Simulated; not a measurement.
# Zr2Cl2O4H4, r2SCAN: a self-consistent calculation at fixed positions

Program: an electronic-structure code (development build), plane waves with its own PAW datasets. The cell is a known structure type with other elements put in, at an estimated volume. It was generated, and needn't be a real material.

## Input

Lengths are in Å, energies in eV and positions fractional. Keys for the starting density, mixing and convergence are left out.

```yaml
crystal:
  lattice:
    - [6.066449, 0.0, 0.0]
    - [0.0, 3.446572, 0.0]
    - [-1.654321, 0.0, 6.210412]
  atoms:
    - { symbol: Zr, position: [0.27931, 0.25, 0.10637] }
    - { symbol: Zr, position: [0.72069, 0.75, 0.89363] }
    - { symbol: Cl, position: [0.2271, 0.75, 0.4222] }
    - { symbol: Cl, position: [0.7729, 0.25, 0.5778] }
    - { symbol: O, position: [0.1052, 0.75, 0.906] }
    - { symbol: O, position: [0.8948, 0.25, 0.094] }
    - { symbol: H, position: [0.131, 0.75, 0.7645] }
    - { symbol: H, position: [0.869, 0.25, 0.2355] }
    - { symbol: O, position: [0.5412, 0.75, 0.1582] }
    - { symbol: O, position: [0.4588, 0.25, 0.8418] }
    - { symbol: H, position: [0.6442, 0.75, 0.2996] }
    - { symbol: H, position: [0.3558, 0.25, 0.7004] }
kpoints:
  mp_grid: { grid: [3, 5, 3], shift: [0.5, 0.0, 0.0] }
magnetization:
  spin_polarized: false
scf:
  occupations: { method: fermi_dirac }
  lower_state_search: "off"
hamiltonian:
  pseudopotentials: { kind: paw }
  xc: r2scan
basis:
  ecutwfc: 500
```

## Result

- Free energy: -12906.7416 eV per cell, -1075.5618 eV per atom (its zero depends on the PAW datasets)
- Energy extrapolated to zero smearing: -12906.6888 eV per cell
- Valence electrons: 66
- k-points at the start of the run: 15
- Spin: not polarised

Electrons near each atom are the smooth valence density's integral over a sphere (radii in Å: Zr 1.40, Cl 1.28, O 0.95, H 0.66). The spheres may overlap, only waves up to 11 Å⁻¹ are summed, and the values aren't ionic charges.

| Atom | Electrons |
|---|---|
| Zr 1 | 10.00 |
| Zr 2 | 10.00 |
| Cl 3 | 6.29 |
| Cl 4 | 6.29 |
| O 5 | 5.95 |
| O 6 | 5.95 |
| H 7 | 1.07 |
| H 8 | 1.07 |
| O 9 | 5.95 |
| O 10 | 5.95 |
| H 11 | 1.06 |
| H 12 | 1.06 |

Long-wave Fourier components of the smooth valence density, as its integral over the cell times exp(-iG·r), in electrons:

| h k l | d, Å | Re | Im |
|---|---|---|---|
| 0 0 1 | 6.210 | 19.9 | 0.00 |
| 1 0 0 | 5.862 | -3.68 | 0.00 |
| 1 0 -1 | 4.946 | 5.50 | 0.00 |
| 1 0 1 | 3.802 | -7.36 | 0.00 |
| 0 0 2 | 3.105 | 4.87 | 0.00 |
| 1 0 -2 | 3.093 | 4.73 | 0.00 |
| 0 1 1 | 3.014 | -1.38 | 0.00 |
| 0 1 -1 | 3.014 | 1.38 | 0.00 |
| 1 1 0 | 2.971 | -1.37 | 0.00 |
| 1 -1 0 | 2.971 | 1.37 | 0.00 |
| 2 0 -1 | 2.961 | 0.39 | 0.00 |
| 2 0 0 | 2.931 | -7.51 | 0.00 |
| 1 1 -1 | 2.828 | -0.33 | 0.00 |
| 1 -1 -1 | 2.828 | 0.33 | 0.00 |

This state isn't known to be the ground state.
